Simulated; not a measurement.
# K2Au2S2, r2SCAN: a self-consistent calculation at fixed positions

Program: an electronic-structure code (development build), plane waves with its own PAW datasets. The cell is strained, with displaced atoms. It was generated, and needn't be a real material.

## Input

Lengths are in Å, energies in eV and positions fractional. Keys for the starting density, mixing and convergence are left out.

```yaml
crystal:
  lattice:
    - [3.234491, 3.946207, -0.021189]
    - [3.19898, -3.91769, -0.032271]
    - [0.055291, -0.009204, -6.563945]
  atoms:
    - { symbol: K, position: [0.393672, 0.660649, 0.745648] }
    - { symbol: K, position: [0.616136, 0.349292, 0.226629] }
    - { symbol: Au, position: [0.993296, 0.987761, 0.984071] }
    - { symbol: Au, position: [0.975423, 0.979284, 0.508054] }
    - { symbol: S, position: [0.796552, 0.222914, 0.753267] }
    - { symbol: S, position: [0.170395, 0.792394, 0.27097] }
kpoints:
  mp_grid: { grid: [4, 4, 3], shift: [0.0, 0.0, 0.0] }
magnetization:
  spin_polarized: false
scf:
  occupations: { method: cold, width: 0.1581 }
  lower_state_search: "off"
hamiltonian:
  pseudopotentials: { kind: paw }
  xc: r2scan
basis:
  ecutwfc: 500
```

## Result

- Free energy: -31228.5744 eV per cell, -5204.7624 eV per atom (its zero depends on the PAW datasets)
- Energy extrapolated to zero smearing: -31228.5744 eV per cell
- Valence electrons: 68
- k-points at the start of the run: 26
- Spin: not polarised

Electrons near each atom are the smooth valence density's integral over a sphere (radii in Å: K 1.40, Au 1.40, S 1.32). The spheres may overlap, only waves up to 11 Å⁻¹ are summed, and the values aren't ionic charges.

| Atom | Electrons |
|---|---|
| K 1 | 7.83 |
| K 2 | 7.82 |
| Au 3 | 17.98 |
| Au 4 | 18.11 |
| S 5 | 5.51 |
| S 6 | 5.58 |

Long-wave Fourier components of the smooth valence density, as the integral over the cell of the density times exp(-iG·r), in electrons:

| h k l | d, Å | Re | Im |
|---|---|---|---|
| 0 0 1 | 6.563 | 0.27 | 2.69 |
| 1 0 0 | 5.001 | 24.3 | 3.79 |
| 0 1 0 | 4.957 | 25.6 | 3.40 |
| 1 0 1 | 3.999 | 0.09 | 0.77 |
| 0 1 1 | 3.984 | -3.51 | -0.15 |
| 1 0 -1 | 3.957 | -1.41 | -1.48 |
| 1 -1 0 | 3.932 | 20.8 | -1.10 |
| 0 1 -1 | 3.928 | 2.50 | -4.26 |
| 1 -1 -1 | 3.377 | 14.6 | -2.77 |
| 1 -1 1 | 3.369 | -14.3 | -0.07 |
| 0 0 2 | 3.282 | 8.17 | 0.32 |
| 1 1 0 | 3.216 | 39.9 | 4.64 |
| 1 1 1 | 2.908 | 3.87 | -0.08 |
| 1 1 -1 | 2.869 | -2.48 | -3.29 |

This state isn't known to be the ground state.
